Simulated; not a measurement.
# Co2O6Y2, r2SCAN: a self-consistent calculation at fixed positions

Program: an electronic-structure code (development build), plane waves with its own PAW datasets. The cell is a known structure type with other elements put in, at an estimated volume. It was generated, and needn't be a real material.

## Input

Lengths are in Å, energies in eV and positions fractional. Keys for the starting density, mixing and convergence are left out.

```yaml
crystal:
  lattice:
    - [0.0, 3.7885635, 3.7885635]
    - [3.7885635, 0.0, 3.7885635]
    - [3.7885635, 3.7885635, 0.0]
  atoms:
    - { symbol: Co, position: [0.0, 0.0, 0.0], spin: 3.0 }
    - { symbol: Co, position: [0.5, 0.5, 0.5], spin: 3.0 }
    - { symbol: O, position: [0.75, 0.25, 0.25] }
    - { symbol: O, position: [0.25, 0.75, 0.75] }
    - { symbol: O, position: [0.25, 0.75, 0.25] }
    - { symbol: O, position: [0.75, 0.25, 0.75] }
    - { symbol: O, position: [0.25, 0.25, 0.75] }
    - { symbol: O, position: [0.75, 0.75, 0.25] }
    - { symbol: "Y", position: [0.25, 0.25, 0.25] }
    - { symbol: "Y", position: [0.75, 0.75, 0.75] }
kpoints:
  mp_grid: { grid: [4, 4, 4], shift: [0.0, 0.0, 0.0] }
magnetization:
  spin_polarized: true
scf:
  occupations: { method: fermi_dirac, width: 0.0191 }
hamiltonian:
  pseudopotentials: { kind: paw }
  xc: r2scan
basis:
  ecutwfc: 500
```

## Result

- Free energy: -21402.1957 eV per cell, -2140.2196 eV per atom (its zero depends on the PAW datasets)
- Energy extrapolated to zero smearing: -21402.1957 eV per cell
- Valence electrons: 92
- k-points at the start of the run: 36 (the crystal's symmetry wasn't imposed)
- Spin: collinear, with every site's spin moment under 0.01 μB

Electrons near each atom are the smooth valence density's integral over a sphere (radii in Å: Co 1.39, O 0.95, Y 1.40). The spheres may overlap, only waves up to 11 Å⁻¹ are summed, and the values aren't ionic charges.

| Atom | Electrons |
|---|---|
| Co 1 | 17.97 |
| Co 2 | 17.97 |
| O 3 | 5.74 |
| O 4 | 5.74 |
| O 5 | 5.74 |
| O 6 | 5.74 |
| O 7 | 5.74 |
| O 8 | 5.74 |
| Y 9 | 8.55 |
| Y 10 | 8.55 |

Long-wave Fourier components of the smooth valence density, as its integral over the cell times exp(-iG·r), in electrons:

| h k l | d, Å | Re | Im |
|---|---|---|---|
| 0 1 1 | 3.789 | 24.6 | 0.00 |
| 1 0 1 | 3.789 | 24.6 | 0.00 |
| 1 1 0 | 3.789 | 24.6 | 0.00 |
| 1 2 1 | 2.679 | 24.0 | 0.00 |
| 2 1 1 | 2.679 | 24.0 | 0.00 |
| 0 1 -1 | 2.679 | 24.0 | 0.00 |
| 1 0 -1 | 2.679 | 24.0 | 0.00 |
| 1 1 2 | 2.679 | 24.0 | 0.00 |
| 1 -1 0 | 2.679 | 24.0 | 0.00 |
| 2 2 2 | 2.187 | -6.68 | 0.00 |
| 0 2 0 | 2.187 | -6.68 | 0.00 |
| 2 0 0 | 2.187 | -6.68 | 0.00 |
| 0 0 2 | 2.187 | -6.69 | 0.00 |
| 0 2 2 | 1.894 | 39.9 | 0.00 |

This state isn't known to be the ground state.
